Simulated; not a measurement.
# Cs2Sb4Ir4, PBE: a self-consistent calculation at fixed positions

Program: an electronic-structure code (development build), plane waves with its own PAW datasets. The cell is a known structure type with other elements put in, at an estimated volume. It was generated, and needn't be a real material.

## Input

Lengths are in Å, energies in eV and positions fractional. Keys for the starting density, mixing and convergence are left out.

```yaml
crystal:
  lattice:
    - [0.0, 5.739017, 3.678121]
    - [0.0, -5.739017, 3.678121]
    - [6.543968, 0.0, -3.678121]
  atoms:
    - { symbol: Cs, position: [0.0, 0.0, 0.0] }
    - { symbol: Cs, position: [0.75, 0.25, 0.5] }
    - { symbol: Sb, position: [0.323, 0.677, 0.0] }
    - { symbol: Sb, position: [0.677, 0.323, 0.0] }
    - { symbol: Sb, position: [0.427, 0.573, 0.5] }
    - { symbol: Sb, position: [0.073, 0.927, 0.5] }
    - { symbol: Ir, position: [0.3698, 0.3698, 0.7396] }
    - { symbol: Ir, position: [0.6302, 0.6302, 0.2604] }
    - { symbol: Ir, position: [0.3802, 0.8802, 0.7604] }
    - { symbol: Ir, position: [0.1198, 0.6198, 0.2396] }
kpoints:
  mp_grid: { grid: [3, 3, 3], shift: [0.0, 0.0, 0.5] }
magnetization:
  spin_polarized: false
scf:
  occupations: { method: fermi_dirac }
  lower_state_search: "off"
hamiltonian:
  pseudopotentials: { kind: paw }
  xc: pbe
basis:
  ecutwfc: 420
```

## Result

- Free energy: -85021.1398 eV per cell, -8502.1140 eV per atom (its zero depends on the PAW datasets)
- Energy extrapolated to zero smearing: -85021.0254 eV per cell
- Valence electrons: 146
- k-points at the start of the run: 8
- Spin: not polarised

Electrons near each atom are the smooth valence density's integral over a sphere (radii in Å: Cs 1.40, Sb 1.40, Ir 1.40). The spheres may overlap, only waves up to 11 Å⁻¹ are summed, and the values aren't ionic charges.

| Atom | Electrons |
|---|---|
| Cs 1 | 6.72 |
| Cs 2 | 6.72 |
| Sb 3 | 13.31 |
| Sb 4 | 13.31 |
| Sb 5 | 13.31 |
| Sb 6 | 13.31 |
| Ir 7 | 16.01 |
| Ir 8 | 16.01 |
| Ir 9 | 16.01 |
| Ir 10 | 16.01 |

Long-wave Fourier components of the smooth valence density, as its integral over the cell times exp(-iG·r), in electrons:

| h k l | d, Å | Re | Im |
|---|---|---|---|
| 0 1 0 | 5.598 | -24.6 | 24.6 |
| 0 1 -1 | 5.598 | -24.6 | -24.6 |
| 1 0 0 | 5.598 | -24.6 | -24.6 |
| 1 0 -1 | 5.598 | -24.6 | 24.6 |
| 1 -1 1 | 4.315 | -20.6 | 0.00 |
| 1 -1 -1 | 4.315 | -20.6 | 0.00 |
| 0 1 1 | 3.567 | 13.1 | 13.1 |
| 0 1 -2 | 3.567 | 13.1 | -13.1 |
| 1 0 1 | 3.567 | 13.1 | -13.1 |
| 1 0 -2 | 3.567 | 13.1 | 13.1 |
| 1 -2 0 | 3.286 | 7.30 | -7.30 |
| 1 -2 1 | 3.286 | 7.30 | 7.30 |
| 2 -1 0 | 3.286 | 7.30 | -7.30 |
| 2 -1 -1 | 3.286 | 7.30 | 7.30 |

This state isn't known to be the ground state.
